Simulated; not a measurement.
# VF6Cs2Tl, r2SCAN: a self-consistent calculation at fixed positions

Program: an electronic-structure code (development build), plane waves with its own PAW datasets. The cell is disordered. It was generated, and needn't be a real material.

## Input

Lengths are in Å, energies in eV and positions fractional. Keys for the starting density, mixing and convergence are left out.

```yaml
crystal:
  lattice:
    - [5.873518, 0.566489, 1.034156]
    - [0.391079, 6.046792, -0.240644]
    - [0.034149, 0.354794, 5.731773]
  atoms:
    - { symbol: V, position: [0.910475, 0.749327, 0.686189] }
    - { symbol: F, position: [0.767452, 0.091259, 0.867574] }
    - { symbol: F, position: [0.904273, 0.191445, 0.60634] }
    - { symbol: F, position: [0.972392, 0.378314, 0.792528] }
    - { symbol: F, position: [0.365726, 0.888895, 0.674837] }
    - { symbol: F, position: [0.758368, 0.552972, 0.146572] }
    - { symbol: F, position: [0.661803, 0.238061, 0.125138] }
    - { symbol: Cs, position: [0.139134, 0.070031, 0.132524] }
    - { symbol: Cs, position: [0.44571, 0.412821, 0.587224] }
    - { symbol: Tl, position: [0.631711, 0.885188, 0.33827] }
kpoints:
  mp_grid: { grid: [3, 3, 3], shift: [0.5, 0.0, 0.5] }
magnetization:
  spin_polarized: false
scf:
  occupations: { method: gaussian, width: 0.0534 }
  lower_state_search: "off"
hamiltonian:
  pseudopotentials: { kind: paw }
  xc: r2scan
basis:
  ecutwfc: 500
```

## Result

- Free energy: -30597.7812 eV per cell, -3059.7781 eV per atom (its zero depends on the PAW datasets)
- Energy extrapolated to zero smearing: -30597.7810 eV per cell
- Valence electrons: 86
- k-points at the start of the run: 14
- Spin: not polarised

Electrons near each atom are the smooth valence density's integral over a sphere (radii in Å: V 1.40, F 0.96, Cs 1.40, Tl 1.40). The spheres may overlap, only waves up to 11 Å⁻¹ are summed, and the values aren't ionic charges.

| Atom | Electrons |
|---|---|
| V 1 | 11.45 |
| F 2 | 6.65 |
| F 3 | 6.69 |
| F 4 | 6.67 |
| F 5 | 6.69 |
| F 6 | 6.66 |
| F 7 | 6.67 |
| Cs 8 | 6.70 |
| Cs 9 | 6.70 |
| Tl 10 | 11.30 |

Long-wave Fourier components of the smooth valence density, as its integral over the cell times exp(-iG·r), in electrons:

| h k l | d, Å | Re | Im |
|---|---|---|---|
| 0 1 0 | 5.995 | 10.8 | -2.60 |
| 1 0 0 | 5.823 | 5.40 | 25.6 |
| 0 0 1 | 5.645 | -4.35 | 11.0 |
| 1 1 0 | 4.528 | -2.29 | -3.90 |
| 1 0 1 | 4.483 | 8.63 | 20.8 |
| 0 1 -1 | 4.121 | -1.71 | -8.39 |
| 0 1 1 | 4.098 | -2.52 | -11.5 |
| 1 -1 0 | 3.896 | -5.48 | 2.75 |
| 1 1 1 | 3.797 | -0.05 | 0.73 |
| 1 0 -1 | 3.727 | -1.15 | -10.9 |
| 1 -1 1 | 3.414 | -8.03 | -13.1 |
| 1 1 -1 | 3.316 | 7.94 | -5.08 |
| 1 -1 -1 | 3.033 | -0.81 | -0.15 |
| 0 2 0 | 2.997 | -5.73 | 5.31 |

This state isn't known to be the ground state.
